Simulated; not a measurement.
# PdHgCl6Rb2, r2SCAN +U: a self-consistent calculation at fixed positions

Program: an electronic-structure code (development build), plane waves with its own PAW datasets. The cell is a known structure type with other elements put in, at an estimated volume. It was generated, and needn't be a real material.

## Input

Lengths are in Å, energies in eV and positions fractional. Keys for the starting density, mixing and convergence are left out.

```yaml
crystal:
  lattice:
    - [0.0, 7.349035, 0.0]
    - [7.349035, 0.0, 0.0]
    - [3.674518, 3.674518, -5.376306]
  atoms:
    - { symbol: Pd, position: [0.0, 0.0, 0.0] }
    - { symbol: Hg, position: [0.5, 0.5, 0.0] }
    - { symbol: Cl, position: [0.288, 0.288, 0.424] }
    - { symbol: Cl, position: [0.712, 0.712, 0.576] }
    - { symbol: Rb, position: [0.75, 0.25, 0.5] }
    - { symbol: Rb, position: [0.25, 0.75, 0.5] }
    - { symbol: Cl, position: [0.218, 0.218, 0.0] }
    - { symbol: Cl, position: [0.218, 0.782, 0.0] }
    - { symbol: Cl, position: [0.782, 0.782, 0.0] }
    - { symbol: Cl, position: [0.782, 0.218, 0.0] }
kpoints:
  mp_grid: { grid: [3, 3, 4], shift: [0.5, 0.5, 0.5] }
magnetization:
  spin_polarized: false
scf:
  occupations: { method: fermi_dirac }
  lower_state_search: "off"
hamiltonian:
  pseudopotentials: { kind: paw }
  xc: r2scan
  hubbard:
    projectors: all-electron-ortho-atomic
    sites: [{ species: Pd, l: d, u_eff: 3.69 }]
basis:
  ecutwfc: 500
```

## Result

- Free energy: -33883.0998 eV per cell, -3388.3100 eV per atom (its zero depends on the PAW datasets)
- Energy extrapolated to zero smearing: -33883.0998 eV per cell
- Valence electrons: 98
- k-points at the start of the run: 12
- Spin: not polarised

Electrons near each atom are the smooth valence density's integral over a sphere (radii in Å: Pd 1.40, Hg 1.40, Cl 1.28, Rb 1.40). The spheres may overlap, only waves up to 11 Å⁻¹ are summed, and the values aren't ionic charges.

| Atom | Electrons |
|---|---|
| Pd 1 | 17.55 |
| Hg 2 | 18.66 |
| Cl 3 | 6.27 |
| Cl 4 | 6.27 |
| Rb 5 | 7.42 |
| Rb 6 | 7.42 |
| Cl 7 | 6.28 |
| Cl 8 | 6.28 |
| Cl 9 | 6.28 |
| Cl 10 | 6.28 |

Eigenvalues of the Hubbard occupation matrices (for one spin):

- Pd 1 4d: 0.54 0.97 0.99 0.99 0.99

Long-wave Fourier components of the smooth valence density, as its integral over the cell times exp(-iG·r), in electrons:

| h k l | d, Å | Re | Im |
|---|---|---|---|
| 0 1 0 | 6.067 | 0.46 | 0.00 |
| 0 1 1 | 6.067 | 0.46 | 0.00 |
| 1 0 0 | 6.067 | 0.46 | 0.00 |
| 1 0 1 | 6.067 | 0.46 | 0.00 |
| 0 0 1 | 5.376 | 31.7 | 0.00 |
| 1 -1 0 | 5.197 | 30.9 | 0.00 |
| 1 1 1 | 5.197 | 30.9 | 0.00 |
| 1 1 0 | 3.736 | 30.9 | 0.00 |
| 1 1 2 | 3.736 | 30.9 | 0.00 |
| 1 -1 1 | 3.736 | 30.9 | 0.00 |
| 1 -1 -1 | 3.736 | 30.9 | 0.00 |
| 0 2 1 | 3.675 | 30.3 | 0.00 |
| 2 0 1 | 3.675 | 30.3 | 0.00 |
| 0 1 2 | 3.221 | 7.20 | 0.00 |

This state isn't known to be the ground state.
